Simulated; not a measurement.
# Rh6Bi2BaH4Ge3, a composed functional: a self-consistent calculation at fixed positions

Program: an electronic-structure code (development build), plane waves with its own PAW datasets. The cell is a stack of two films. It was generated, and needn't be a real material.

## Input

Lengths are in Å, energies in eV and positions fractional. Keys for the starting density, mixing and convergence are left out.

```yaml
crystal:
  lattice:
    - [4.145076, 0.045144, -0.017574]
    - [-0.045144, -4.179607, 0.039665]
    - [-0.071131, -0.160543, 16.772202]
  atoms:
    - { symbol: Rh, position: [0.856999, 0.014999, 0.185305] }
    - { symbol: Rh, position: [0.865818, 0.011648, 0.42509] }
    - { symbol: Rh, position: [0.873494, 0.506086, 0.059057] }
    - { symbol: Rh, position: [0.862033, 0.519703, 0.306006] }
    - { symbol: Rh, position: [0.361718, 0.017092, 0.058459] }
    - { symbol: Rh, position: [0.34936, 0.028862, 0.305401] }
    - { symbol: Bi, position: [0.364735, 0.497808, 0.186679] }
    - { symbol: Bi, position: [0.360534, 0.517353, 0.430961] }
    - { symbol: Ba, position: [0.859715, 0.596234, 0.868164] }
    - { symbol: H, position: [0.363139, 0.615133, 0.5406] }
    - { symbol: H, position: [0.842617, 0.09818, 0.542352] }
    - { symbol: H, position: [0.365079, 0.582476, 0.719794] }
    - { symbol: H, position: [0.870873, 0.089112, 0.71594] }
    - { symbol: Ge, position: [0.859416, 0.600635, 0.628869] }
    - { symbol: Ge, position: [0.362171, 0.087699, 0.933809] }
    - { symbol: Ge, position: [0.348156, 0.073633, 0.796906] }
kpoints:
  mp_grid: { grid: [4, 4, 1], shift: [0.5, 0.0, 0.0] }
magnetization:
  spin_polarized: false
scf:
  occupations: { method: methfessel_paxton, width: 0.0235 }
  lower_state_search: "off"
hamiltonian:
  pseudopotentials: { kind: paw }
  xc: { exchange: slater, correlation: pbe }
total_charge: 1
basis:
  ecutwfc: 420
```

## Result

- Free energy: -79664.3631 eV per cell, -4979.0227 eV per atom (its zero depends on the PAW datasets)
- Energy extrapolated to zero smearing: -79664.3631 eV per cell
- Valence electrons: 187
- k-points at the start of the run: 8
- Spin: not polarised

Electrons near each atom are the smooth valence density's integral over a sphere (radii in Å: Rh 1.40, Bi 1.40, Ba 1.40, H 0.66, Ge 1.40). The spheres may overlap, only waves up to 11 Å⁻¹ are summed, and the values aren't ionic charges.

| Atom | Electrons |
|---|---|
| Rh 1 | 15.97 |
| Rh 2 | 15.98 |
| Rh 3 | 15.82 |
| Rh 4 | 16.01 |
| Rh 5 | 16.21 |
| Rh 6 | 16.01 |
| Bi 7 | 12.83 |
| Bi 8 | 12.80 |
| Ba 9 | 7.48 |
| H 10 | 0.53 |
| H 11 | 0.47 |
| H 12 | 0.43 |
| H 13 | 0.44 |
| Ge 14 | 12.20 |
| Ge 15 | 13.42 |
| Ge 16 | 12.80 |

Long-wave Fourier components of the smooth valence density, as its integral over the cell times exp(-iG·r), in electrons:

| h k l | d, Å | Re | Im |
|---|---|---|---|
| 0 0 1 | 16.770 | 15.1 | -47.8 |
| 0 0 2 | 8.385 | -6.56 | 11.8 |
| 0 0 3 | 5.590 | 5.94 | -12.4 |
| 0 0 4 | 4.192 | -11.0 | -5.28 |
| 0 1 0 | 4.178 | 11.7 | -4.16 |
| 1 0 0 | 4.144 | 1.70 | -1.82 |
| 0 1 1 | 4.072 | 11.5 | -10.7 |
| 0 1 -1 | 4.037 | 15.5 | -10.4 |
| 1 0 -1 | 4.031 | -17.4 | -9.40 |
| 1 0 1 | 4.016 | -6.15 | -19.5 |
| 0 1 2 | 3.768 | 7.65 | 18.0 |
| 1 0 -2 | 3.727 | -15.8 | 11.5 |
| 0 1 -2 | 3.712 | -10.8 | -16.6 |
| 1 0 2 | 3.703 | 15.1 | -11.2 |

This state isn't known to be the ground state.
